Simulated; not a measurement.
# Hg8Sr2, PBE: a self-consistent calculation at fixed positions

Program: an electronic-structure code (development build), plane waves with its own PAW datasets. The cell is a known structure type with other elements put in, at an estimated volume. It was generated, and needn't be a real material.

## Input

Lengths are in Å, energies in eV and positions fractional. Keys for the starting density, mixing and convergence are left out.

```yaml
crystal:
  lattice:
    - [0.0, 5.12257, 0.0]
    - [5.939156, -2.561285, 0.0]
    - [-1.581851, 2.561285, -8.933796]
  atoms:
    - { symbol: Hg, position: [0.40451, 0.25814, 0.44912] }
    - { symbol: Hg, position: [0.59549, 0.74186, 0.55088] }
    - { symbol: Hg, position: [0.15147, 0.26137, 0.95843] }
    - { symbol: Hg, position: [0.84853, 0.73863, 0.04157] }
    - { symbol: Hg, position: [0.12513, 0.92911, 0.67885] }
    - { symbol: Hg, position: [0.87487, 0.07089, 0.32115] }
    - { symbol: Hg, position: [0.55169, 0.21847, 0.11509] }
    - { symbol: Hg, position: [0.44831, 0.78153, 0.88491] }
    - { symbol: Sr, position: [0.18161, 0.65051, 0.28729] }
    - { symbol: Sr, position: [0.81839, 0.34949, 0.71271] }
kpoints:
  mp_grid: { grid: [4, 3, 2], shift: [0.0, 0.5, 0.5] }
magnetization:
  spin_polarized: false
scf:
  occupations: { method: fermi_dirac }
  lower_state_search: "off"
hamiltonian:
  pseudopotentials: { kind: paw }
  xc: pbe
basis:
  ecutwfc: 420
```

## Result

- Free energy: -117599.3427 eV per cell, -11759.9343 eV per atom (its zero depends on the PAW datasets)
- Energy extrapolated to zero smearing: -117599.2634 eV per cell
- Valence electrons: 180
- k-points at the start of the run: 12
- Spin: not polarised

Electrons near each atom are the smooth valence density's integral over a sphere (radii in Å: Hg 1.40, Sr 1.40). The spheres may overlap, only waves up to 11 Å⁻¹ are summed, and the values aren't ionic charges.

| Atom | Electrons |
|---|---|
| Hg 1 | 18.61 |
| Hg 2 | 18.61 |
| Hg 3 | 18.58 |
| Hg 4 | 18.58 |
| Hg 5 | 18.59 |
| Hg 6 | 18.59 |
| Hg 7 | 18.56 |
| Hg 8 | 18.56 |
| Sr 9 | 7.96 |
| Sr 10 | 7.96 |

Long-wave Fourier components of the smooth valence density, as its integral over the cell times exp(-iG·r), in electrons:

| h k l | d, Å | Re | Im |
|---|---|---|---|
| 0 0 1 | 8.934 | 8.49 | 0.00 |
| 0 1 0 | 5.848 | 25.2 | 0.00 |
| 0 1 -1 | 5.338 | 18.7 | 0.00 |
| 1 0 0 | 4.618 | -10.1 | 0.00 |
| 1 -1 1 | 4.618 | -10.2 | 0.00 |
| 0 1 1 | 4.543 | -31.3 | 0.00 |
| 0 0 2 | 4.467 | 25.6 | 0.00 |
| 1 0 1 | 4.462 | 25.8 | 0.00 |
| 1 -1 0 | 4.462 | 25.8 | 0.00 |
| 0 1 -2 | 3.892 | -22.4 | 0.00 |
| 1 0 -1 | 3.818 | -7.31 | 0.00 |
| 1 -1 2 | 3.818 | -7.27 | 0.00 |
| 1 0 2 | 3.567 | -5.58 | 0.00 |
| 1 -1 -1 | 3.567 | -5.60 | 0.00 |

This state isn't known to be the ground state.
